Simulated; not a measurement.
# Cu2P4, r2SCAN: a self-consistent calculation at fixed positions

Program: an electronic-structure code (development build), plane waves with its own PAW datasets. The cell is a known structure type with other elements put in, at an estimated volume. It was generated, and needn't be a real material.

## Input

Lengths are in Å, energies in eV and positions fractional. Keys for the starting density, mixing and convergence are left out.

```yaml
crystal:
  lattice:
    - [5.134217, 0.0, 0.0]
    - [0.0, 5.078289, 0.0]
    - [-0.431341, 0.0, 3.688504]
  atoms:
    - { symbol: Cu, position: [0.0, 0.0, 0.0] }
    - { symbol: Cu, position: [0.5, 0.5, 0.5] }
    - { symbol: P, position: [0.3, 0.3, 0.044] }
    - { symbol: P, position: [0.2, 0.8, 0.456] }
    - { symbol: P, position: [0.7, 0.7, 0.956] }
    - { symbol: P, position: [0.8, 0.2, 0.544] }
kpoints:
  mp_grid: { grid: [4, 4, 5], shift: [0.0, 0.5, 0.0] }
magnetization:
  spin_polarized: false
scf:
  occupations: { method: gaussian, width: 0.2758 }
  lower_state_search: "off"
hamiltonian:
  pseudopotentials: { kind: paw }
  xc: r2scan
basis:
  ecutwfc: 500
```

## Result

- Free energy: -16294.6803 eV per cell, -2715.7800 eV per atom (its zero depends on the PAW datasets)
- Energy extrapolated to zero smearing: -16294.6141 eV per cell
- Valence electrons: 58
- k-points at the start of the run: 22
- Spin: not polarised

Electrons near each atom are the smooth valence density's integral over a sphere (radii in Å: Cu 1.40, P 1.39). The spheres may overlap, only waves up to 11 Å⁻¹ are summed, and the values aren't ionic charges.

| Atom | Electrons |
|---|---|
| Cu 1 | 19.53 |
| Cu 2 | 19.53 |
| P 3 | 4.56 |
| P 4 | 4.56 |
| P 5 | 4.56 |
| P 6 | 4.56 |

Long-wave Fourier components of the smooth valence density, as its integral over the cell times exp(-iG·r), in electrons:

| h k l | d, Å | Re | Im |
|---|---|---|---|
| 1 1 0 | 3.598 | 32.1 | 0.00 |
| 1 -1 0 | 3.598 | 32.1 | 0.00 |
| 1 0 -1 | 3.168 | 29.5 | 0.00 |
| 0 1 1 | 2.984 | 27.0 | 0.00 |
| 0 1 -1 | 2.984 | 27.0 | 0.00 |
| 1 0 1 | 2.836 | 25.0 | 0.00 |
| 1 1 -1 | 2.688 | -4.86 | 0.00 |
| 1 -1 -1 | 2.688 | 4.86 | 0.00 |
| 2 0 0 | 2.550 | 23.2 | 0.00 |
| 0 2 0 | 2.539 | 23.2 | 0.00 |
| 1 1 1 | 2.476 | -3.10 | 0.00 |
| 1 -1 1 | 2.476 | 3.10 | 0.00 |
| 2 1 0 | 2.279 | 1.57 | 0.00 |
| 2 -1 0 | 2.279 | -1.57 | 0.00 |

This state isn't known to be the ground state.
